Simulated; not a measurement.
# Tm2As2, r2SCAN: a self-consistent calculation at fixed positions

Program: an electronic-structure code (development build), plane waves with its own PAW datasets. The cell is strained, with displaced atoms. It was generated, and needn't be a real material.

## Input

Lengths are in Å, energies in eV and positions fractional. Keys for the starting density, mixing and convergence are left out.

```yaml
crystal:
  lattice:
    - [-2.926876, 5.766608, 2.855308]
    - [2.812861, -0.056559, 2.854411]
    - [2.794872, 2.836587, -0.03857]
  atoms:
    - { symbol: Tm, position: [0.980715, 0.993683, 0.029561] }
    - { symbol: Tm, position: [0.511505, 0.522815, 0.99165] }
    - { symbol: As, position: [0.249606, 0.754662, 0.552473] }
    - { symbol: As, position: [0.752278, 0.250357, 0.53303] }
kpoints:
  mp_grid: { grid: [3, 5, 5], shift: [0.0, 0.5, 0.5] }
magnetization:
  spin_polarized: false
scf:
  occupations: { method: fermi_dirac }
  lower_state_search: standard
hamiltonian:
  pseudopotentials: { kind: paw }
  xc: r2scan
basis:
  ecutwfc: 500
```

## Result

- Free energy: -35578.6563 eV per cell, -8894.6641 eV per atom (its zero depends on the PAW datasets)
- Energy extrapolated to zero smearing: -35578.3519 eV per cell
- Valence electrons: 76
- k-points at the start of the run: 38
- Spin: not polarised

Electrons near each atom are the smooth valence density's integral over a sphere (radii in Å: Tm 1.40, As 1.40). The spheres may overlap, only waves up to 11 Å⁻¹ are summed, and the values aren't ionic charges.

| Atom | Electrons |
|---|---|
| Tm 1 | 20.86 |
| Tm 2 | 20.85 |
| As 3 | 14.17 |
| As 4 | 14.36 |

Long-wave Fourier components of the smooth valence density, as its integral over the cell times exp(-iG·r), in electrons:

| h k l | d, Å | Re | Im |
|---|---|---|---|
| 1 0 0 | 6.663 | 0.14 | 4.03 |
| 0 1 0 | 3.469 | 0.47 | 3.07 |
| 1 0 1 | 3.453 | 1.09 | -1.12 |
| 0 1 1 | 3.383 | -1.67 | -0.43 |
| 2 0 0 | 3.332 | 11.0 | 1.86 |
| 1 -1 0 | 3.330 | 11.5 | 2.33 |
| 0 0 1 | 3.302 | 12.1 | 3.55 |
| 1 1 1 | 3.244 | 12.2 | 3.04 |
| 1 1 0 | 2.873 | 49.8 | -1.25 |
| 2 0 1 | 2.873 | 49.4 | -6.00 |
| 1 -1 -1 | 2.831 | 48.4 | 9.62 |
| 2 -1 0 | 2.651 | -0.86 | 2.92 |
| 1 0 -1 | 2.630 | -1.80 | 5.84 |
| 2 1 1 | 2.601 | 1.33 | 4.42 |

This state isn't known to be the ground state.
